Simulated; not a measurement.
# YPt, PBE: a self-consistent calculation at fixed positions

Program: an electronic-structure code (development build), plane waves with its own PAW datasets. The cell is a crystal's, with a point defect. It was generated, and needn't be a real material.

## Input

Lengths are in Å, energies in eV and positions fractional. Keys for the starting density, mixing and convergence are left out.

```yaml
crystal:
  lattice:
    - [-0.000105, 3.284284, 3.284146]
    - [3.28505, 8.9e-05, 3.283951]
    - [3.284664, 3.283704, 0.000475]
  atoms:
    - { symbol: "Y", position: [0.493189, 0.513914, 0.52309] }
    - { symbol: Pt, position: [0.274629, 0.239286, 0.225184] }
kpoints:
  mp_grid: { grid: [5, 5, 5], shift: [0.0, 0.0, 0.0] }
magnetization:
  spin_polarized: false
scf:
  occupations: { method: fermi_dirac, width: 0.0815 }
  lower_state_search: "off"
hamiltonian:
  pseudopotentials: { kind: paw }
  xc: pbe
basis:
  ecutwfc: 420
```

## Result

- Free energy: -16372.4359 eV per cell, -8186.2179 eV per atom (its zero depends on the PAW datasets)
- Energy extrapolated to zero smearing: -16372.4053 eV per cell
- Valence electrons: 29
- k-points at the start of the run: 63
- Spin: not polarised

Electrons near each atom are the smooth valence density's integral over a sphere (radii in Å: Y 1.40, Pt 1.40). The spheres may overlap, only waves up to 11 Å⁻¹ are summed, and the values aren't ionic charges.

| Atom | Electrons |
|---|---|
| Y 1 | 8.84 |
| Pt 2 | 16.98 |

Long-wave Fourier components of the smooth valence density, as its integral over the cell times exp(-iG·r), in electrons:

| h k l | d, Å | Re | Im |
|---|---|---|---|
| 1 0 0 | 3.793 | -8.51 | -13.2 |
| 1 1 1 | 3.792 | -7.28 | 14.3 |
| 0 1 0 | 3.792 | -5.57 | -12.5 |
| 0 0 1 | 3.792 | -4.35 | -12.0 |
| 0 1 1 | 3.285 | -5.88 | -3.96 |
| 1 0 1 | 3.284 | -6.05 | -0.61 |
| 1 1 0 | 3.284 | -5.98 | 0.78 |
| 1 -1 0 | 2.323 | 11.6 | -1.29 |
| 1 2 1 | 2.322 | 11.6 | 0.06 |
| 1 0 -1 | 2.322 | 11.4 | -1.77 |
| 2 1 1 | 2.322 | 11.8 | -1.26 |
| 1 1 2 | 2.322 | 11.4 | 0.56 |
| 0 1 -1 | 2.322 | 11.7 | -0.50 |
| 0 2 1 | 1.981 | -4.45 | 6.87 |

This state isn't known to be the ground state.
